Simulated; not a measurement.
# MnBr2, a composed functional: a self-consistent calculation at fixed positions

Program: an electronic-structure code (development build), plane waves with its own PAW datasets. The cell is a known structure type with other elements put in, then strained and with its atoms displaced. It was generated, and needn't be a real material.

## Input

Lengths are in Å, energies in eV and positions fractional. Keys for the starting density, mixing and convergence are left out.

```yaml
crystal:
  lattice:
    - [-0.056193, 3.280869, 3.463639]
    - [3.064475, 0.090766, 3.31668]
    - [3.121988, 3.191424, 0.033253]
  atoms:
    - { symbol: Mn, position: [0.935707, 0.928898, 0.037325], spin: 4.5 }
    - { symbol: Br, position: [0.290427, 0.28078, 0.154376], spin: 0.0 }
    - { symbol: Br, position: [0.785342, 0.746556, 0.694333], spin: 0.0 }
kpoints:
  mp_grid: { grid: [5, 5, 5], shift: [0, 0, 0] }
magnetization:
  spin_polarized: true
scf:
  occupations: { method: fermi_dirac }
hamiltonian:
  pseudopotentials: { kind: paw }
  xc:
    exchange: pbe
    correlation: pbe
    exx: [{ coeff: 0.199, omega: 1.077 }, { coeff: 0.056 }]
basis:
  ecutwfc: 420
```

## Result

- Free energy: -9468.1982 eV per cell, -3156.0661 eV per atom (its zero depends on the PAW datasets)
- Energy extrapolated to zero smearing: -9468.1982 eV per cell
- Valence electrons: 29
- k-points at the start of the run: 63
- Spin: collinear
- Total spin moment of the cell: about 5.0 μB

Electrons near each atom are the smooth valence density's integral over a sphere (radii in Å: Mn 1.40, Br 1.40). The spheres may overlap, only waves up to 11 Å⁻¹ are summed, and the values aren't ionic charges. The spin moments are the program's own, from other spheres that don't overlap.

| Atom | Electrons | Spin moment, μB |
|---|---|---|
| Mn 1 | 14.07 | 4.26 |
| Br 2 | 6.30 | 0.10 |
| Br 3 | 6.28 | 0.10 |

Long-wave Fourier components of the smooth valence density, as its integral over the cell times exp(-iG·r), in electrons:

| h k l | d, Å | Re | Im |
|---|---|---|---|
| 1 0 0 | 3.829 | 10.5 | 4.57 |
| 1 1 1 | 3.744 | 9.36 | 6.63 |
| 0 0 1 | 3.698 | 12.0 | -2.21 |
| 0 1 0 | 3.612 | 9.36 | 4.96 |
| 1 1 0 | 3.368 | 0.61 | 10.6 |
| 1 0 1 | 3.187 | 4.25 | 0.27 |
| 0 1 1 | 3.120 | 4.52 | -0.15 |
| 2 1 1 | 2.381 | 7.86 | 7.30 |
| 1 0 -1 | 2.330 | 9.26 | 3.27 |
| 0 1 -1 | 2.254 | 8.77 | 3.98 |
| 1 2 1 | 2.250 | 6.74 | 7.59 |
| 1 1 2 | 2.232 | 9.87 | 4.63 |
| 1 -1 0 | 2.228 | 10.9 | -0.74 |
| 2 1 0 | 2.058 | 2.61 | 7.38 |

This state isn't known to be the ground state.
